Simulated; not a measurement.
# Y2Cu6P5, PBE: a self-consistent calculation at fixed positions

Program: an electronic-structure code (development build), plane waves with its own PAW datasets. The cell is a crystal's, with a point defect. It was generated, and needn't be a real material.

## Input

Lengths are in Å, energies in eV and positions fractional. Keys for the starting density, mixing and convergence are left out.

```yaml
crystal:
  lattice:
    - [-0.07124, 4.039143, 0.01371]
    - [4.120796, -0.07124, 0.064644]
    - [1.831217, 1.9429, -11.797106]
  atoms:
    - { symbol: "Y", position: [0.287995, 0.3758, 0.309924] }
    - { symbol: "Y", position: [0.626332, 0.674786, 0.725349] }
    - { symbol: Cu, position: [0.033404, 0.578129, 0.888381], spin: 1.0 }
    - { symbol: Cu, position: [0.563419, 0.038728, 0.892009], spin: 1.0 }
    - { symbol: Cu, position: [0.955748, 0.494213, 0.086855], spin: 1.0 }
    - { symbol: Cu, position: [0.430501, 0.949816, 0.071045], spin: 1.0 }
    - { symbol: Cu, position: [0.784538, 0.287587, 0.506442], spin: 1.0 }
    - { symbol: P, position: [0.182341, 0.753804, 0.506007] }
    - { symbol: P, position: [0.506712, 0.471879, 0.019229] }
    - { symbol: P, position: [0.12564, 0.102794, 0.783958] }
    - { symbol: P, position: [0.921757, 0.917291, 0.192987] }
    - { symbol: Cu, position: [0.162586, 0.172956, 0.588674], spin: 1.0 }
    - { symbol: P, position: [0.793526, 0.785308, 0.395801] }
kpoints:
  mp_grid: { grid: [5, 5, 2], shift: [0.0, 0.0, 0.0] }
magnetization:
  spin_polarized: true
scf:
  occupations: { method: fermi_dirac }
hamiltonian:
  pseudopotentials: { kind: paw }
  xc: pbe
total_charge: -1
basis:
  ecutwfc: 420
```

## Result

- Free energy: -51215.1082 eV per cell, -3939.6237 eV per atom (its zero depends on the PAW datasets)
- Energy extrapolated to zero smearing: -51215.0480 eV per cell
- Valence electrons: 162
- k-points at the start of the run: 26
- Spin: collinear, with every site's spin moment under 0.01 μB

Electrons near each atom are the smooth valence density's integral over a sphere (radii in Å: Y 1.40, Cu 1.40, P 1.39). The spheres may overlap, only waves up to 11 Å⁻¹ are summed, and the values aren't ionic charges.

| Atom | Electrons |
|---|---|
| Y 1 | 8.90 |
| Y 2 | 9.01 |
| Cu 3 | 18.89 |
| Cu 4 | 19.06 |
| Cu 5 | 19.23 |
| Cu 6 | 19.36 |
| Cu 7 | 19.27 |
| P 8 | 5.05 |
| P 9 | 5.39 |
| P 10 | 4.87 |
| P 11 | 4.78 |
| Cu 12 | 19.48 |
| P 13 | 4.94 |

Long-wave Fourier components of the smooth valence density, as its integral over the cell times exp(-iG·r), in electrons:

| h k l | d, Å | Re | Im |
|---|---|---|---|
| 0 0 1 | 11.832 | 20.5 | 14.2 |
| 0 0 2 | 5.916 | 38.6 | -7.11 |
| 0 1 0 | 4.079 | -1.01 | -15.8 |
| 0 1 1 | 4.034 | 0.57 | 37.9 |
| 1 0 0 | 3.985 | 10.9 | 0.41 |
| 1 0 1 | 3.975 | -13.9 | -1.99 |
| 0 0 3 | 3.944 | -21.2 | 7.13 |
| 0 1 -1 | 3.699 | -2.46 | 22.5 |
| 1 0 -1 | 3.605 | -9.74 | -2.10 |
| 0 1 2 | 3.603 | -7.17 | -21.6 |
| 1 0 2 | 3.583 | -4.84 | -0.82 |
| 0 1 -2 | 3.157 | 13.1 | -12.5 |
| 1 0 -2 | 3.083 | 15.2 | 14.8 |
| 1 0 3 | 3.060 | -2.74 | -8.64 |

This state isn't known to be the ground state.
